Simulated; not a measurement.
# Ti2O4, r2SCAN: a self-consistent calculation at fixed positions

Program: an electronic-structure code (development build), plane waves with its own PAW datasets. The cell is strained, with displaced atoms. It was generated, and needn't be a real material.

## Input

Lengths are in Å, energies in eV and positions fractional. Keys for the starting density, mixing and convergence are left out.

```yaml
crystal:
  lattice:
    - [-1.86784973, 1.86561663, 4.67683521]
    - [1.83853749, -1.84791766, 4.65814937]
    - [1.86926377, 1.84933171, -4.66980029]
  atoms:
    - { symbol: Ti, position: [0.00438058, 0.99196183, 0.99567897] }
    - { symbol: Ti, position: [0.74860048, 0.2421075, 0.49190543] }
    - { symbol: O, position: [0.18095429, 0.17422218, 0.00285861] }
    - { symbol: O, position: [0.92778983, 0.42134946, 0.50092936] }
    - { symbol: O, position: [0.5793068, 0.06602166, 0.50126181] }
    - { symbol: O, position: [0.81974894, 0.817729, 0.98979807] }
kpoints:
  mp_grid: { grid: [5, 5, 7], shift: [0.5, 0.5, 0.5] }
magnetization:
  spin_polarized: false
scf:
  occupations: { method: fermi_dirac }
  lower_state_search: "off"
hamiltonian:
  pseudopotentials: { kind: paw }
  xc: r2scan
basis:
  ecutwfc: 500
```

## Result

- Free energy: -7286.0907 eV per cell, -1214.3484 eV per atom (its zero depends on the PAW datasets)
- Energy extrapolated to zero smearing: -7286.0907 eV per cell
- Valence electrons: 48
- k-points at the start of the run: 88
- Spin: not polarised

Electrons near each atom are the smooth valence density's integral over a sphere (radii in Å: Ti 1.40, O 0.95). The spheres may overlap, only waves up to 11 Å⁻¹ are summed, and the values aren't ionic charges.

| Atom | Electrons |
|---|---|
| Ti 1 | 13.55 |
| Ti 2 | 13.56 |
| O 3 | 6.02 |
| O 4 | 6.03 |
| O 5 | 6.01 |
| O 6 | 6.02 |

Long-wave Fourier components of the smooth valence density, as its integral over the cell times exp(-iG·r), in electrons:

| h k l | d, Å | Re | Im |
|---|---|---|---|
| 1 1 -1 | 4.667 | -0.02 | 0.05 |
| 1 0 0 | 3.456 | 12.1 | 12.2 |
| 1 0 -1 | 3.453 | 12.0 | -12.9 |
| 0 1 -1 | 3.447 | 12.3 | 12.4 |
| 0 1 0 | 3.438 | 12.7 | -11.7 |
| 0 0 1 | 2.625 | 0.00 | 0.10 |
| 1 -1 0 | 2.623 | 0.00 | 0.05 |
| 2 1 -2 | 2.391 | -1.44 | -1.86 |
| 2 1 -1 | 2.390 | -1.56 | 1.53 |
| 1 2 -2 | 2.381 | -2.20 | 1.73 |
| 1 2 -1 | 2.376 | -1.51 | -1.57 |
| 2 2 -2 | 2.334 | 7.12 | -0.06 |
| 2 0 -1 | 2.294 | 2.59 | -0.37 |
| 1 1 -2 | 2.290 | 2.80 | -0.47 |

This state isn't known to be the ground state.
